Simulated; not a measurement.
# Se6Tl6B2, a composed functional: a self-consistent calculation at fixed positions

Program: an electronic-structure code (development build), plane waves with its own PAW datasets. The cell is a slab in vacuum. It was generated, and needn't be a real material.

## Input

Lengths are in Å, energies in eV and positions fractional. Keys for the starting density, mixing and convergence are left out.

```yaml
crystal:
  lattice:
    - [6.778002, 0.0, 0.0]
    - [-0.686491, 5.423555, 0.0]
    - [0.0, 0.0, 25.16451743]
  atoms:
    - { symbol: Se, position: [0.467688, 0.675423, 0.65797542] }
    - { symbol: Se, position: [0.543136, 0.296236, 0.46349535] }
    - { symbol: Se, position: [0.195948, 0.254871, 0.59712171] }
    - { symbol: Se, position: [0.844951, 0.759213, 0.40335864] }
    - { symbol: Se, position: [0.84892, 0.768107, 0.53107318] }
    - { symbol: Se, position: [0.179328, 0.252574, 0.33777719] }
    - { symbol: Tl, position: [0.35544, 0.734848, 0.38620507] }
    - { symbol: Tl, position: [0.686408, 0.271525, 0.58769435] }
    - { symbol: Tl, position: [0.668493, 0.28801, 0.34313368] }
    - { symbol: Tl, position: [0.348073, 0.75026, 0.54153622] }
    - { symbol: Tl, position: [0.018448, 0.82401, 0.66008271] }
    - { symbol: Tl, position: [0.038281, 0.211854, 0.46407958] }
    - { symbol: B, position: [0.27396, 0.397209, 0.66222281] }
    - { symbol: B, position: [0.751748, 0.59705, 0.46411863] }
kpoints:
  mp_grid: { grid: [3, 4, 1], shift: [0.5, 0.5, 0.0] }
magnetization:
  spin_polarized: false
scf:
  occupations: { method: fermi_dirac }
  lower_state_search: "off"
hamiltonian:
  pseudopotentials: { kind: paw }
  xc: { exchange: r2scan, correlation: pbe }
efield:
  axis: 3
  dipole_correction: true
basis:
  ecutwfc: 500
```

## Result

- Free energy: -101920.4591 eV per cell, -7280.0328 eV per atom (its zero depends on the PAW datasets)
- Energy extrapolated to zero smearing: -101920.3625 eV per cell
- Valence electrons: 180
- k-points at the start of the run: 6
- Spin: not polarised

Electrons near each atom are the smooth valence density's integral over a sphere (radii in Å: Se 1.40, Tl 1.40, B 1.15). The spheres may overlap, only waves up to 11 Å⁻¹ are summed, and the values aren't ionic charges.

| Atom | Electrons |
|---|---|
| Se 1 | 15.19 |
| Se 2 | 15.10 |
| Se 3 | 15.26 |
| Se 4 | 15.28 |
| Se 5 | 15.16 |
| Se 6 | 14.82 |
| Tl 7 | 11.14 |
| Tl 8 | 11.16 |
| Tl 9 | 11.14 |
| Tl 10 | 11.16 |
| Tl 11 | 11.15 |
| Tl 12 | 11.17 |
| B 13 | 2.89 |
| B 14 | 3.05 |

Long-wave Fourier components of the smooth valence density, as the integral over the cell of the density times exp(-iG·r), in electrons:

| h k l | d, Å | Re | Im |
|---|---|---|---|
| 0 0 1 | 25.165 | -138 | -0.02 |
| 0 0 2 | 12.582 | 46.3 | 0.00 |
| 0 0 3 | 8.388 | 27.0 | 0.50 |
| 1 0 0 | 6.724 | -2.05 | -4.04 |
| 1 0 1 | 6.496 | 7.79 | -5.11 |
| 1 0 -1 | 6.496 | -5.91 | 0.81 |
| 0 0 4 | 6.291 | -40.6 | -1.75 |
| 1 0 2 | 5.931 | -9.43 | 17.3 |
| 1 0 -2 | 5.931 | 12.5 | 11.5 |
| 0 1 0 | 5.424 | -10.1 | -1.75 |
| 0 1 1 | 5.302 | -13.0 | 0.34 |
| 0 1 -1 | 5.302 | 26.5 | 1.28 |
| 1 0 3 | 5.247 | 7.72 | -20.1 |
| 1 0 -3 | 5.247 | -14.1 | -20.9 |

This state isn't known to be the ground state.
